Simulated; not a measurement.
# InSiTe3, LDA with spin-orbit coupling: a self-consistent calculation at fixed positions

Program: an electronic-structure code (development build), plane waves with its own PAW datasets. The cell is strained, with displaced atoms. It was generated, and needn't be a real material.

## Input

Lengths are in Å, energies in eV and positions fractional. Keys for the starting density, mixing and convergence are left out.

```yaml
crystal:
  lattice:
    - [3.541108, 6.131932, 0.001989]
    - [-3.479786, 6.096527, 0.025674]
    - [-0.023883, 0.016105, 7.127157]
  atoms:
    - { symbol: In, position: [0.292711, 0.342682, 0.536046] }
    - { symbol: Si, position: [0.979082, 0.994856, 0.358449] }
    - { symbol: Te, position: [0.018048, 0.636421, 0.229504] }
    - { symbol: Te, position: [0.381746, 0.941518, 0.235502] }
    - { symbol: Te, position: [0.647376, 0.355803, 0.212259] }
kpoints:
  mp_grid: { grid: [3, 3, 3], shift: [0.0, 0.0, 0.0] }
magnetization:
  noncollinear: true
  spin_orbit: true
scf:
  occupations: { method: fermi_dirac }
hamiltonian:
  pseudopotentials: { kind: paw_fr }
  xc: lda
basis:
  ecutwfc: 420
```

## Result

- Free energy: -26553.9855 eV per cell, -5310.7971 eV per atom (its zero depends on the PAW datasets)
- Energy extrapolated to zero smearing: -26553.9034 eV per cell
- Valence electrons: 65
- k-points at the start of the run: 14
- Spin: spinor wavefunctions, with every site's spin moment under 0.01 μB

Electrons near each atom are the smooth valence density's integral over a sphere (radii in Å: In 1.40, Si 1.40, Te 1.40). The spheres may overlap, only waves up to 11 Å⁻¹ are summed, and the values aren't ionic charges.

| Atom | Electrons |
|---|---|
| In 1 | 11.29 |
| Si 2 | 2.94 |
| Te 3 | 14.04 |
| Te 4 | 13.93 |
| Te 5 | 13.96 |

Long-wave Fourier components of the smooth valence density, as the integral over the cell of the density times exp(-iG·r), in electrons:

| h k l | d, Å | Re | Im |
|---|---|---|---|
| 0 0 1 | 7.127 | -6.63 | -42.2 |
| 1 0 0 | 6.115 | -4.90 | -10.2 |
| 1 1 0 | 6.114 | -4.62 | 7.49 |
| 0 1 0 | 6.062 | -7.85 | -4.60 |
| 1 1 1 | 4.651 | 4.05 | -10.1 |
| 1 0 -1 | 4.649 | -1.99 | 8.78 |
| 0 1 1 | 4.636 | 8.41 | 8.36 |
| 1 0 1 | 4.633 | 2.54 | 12.3 |
| 1 1 -1 | 4.630 | 9.12 | -4.44 |
| 0 1 -1 | 4.599 | -3.96 | 6.28 |
| 0 0 2 | 3.563 | -23.0 | -11.7 |
| 2 1 0 | 3.541 | -5.03 | 32.5 |
| 1 -1 0 | 3.510 | -10.8 | -18.6 |
| 1 2 0 | 3.510 | -0.49 | -27.6 |

This state isn't known to be the ground state.
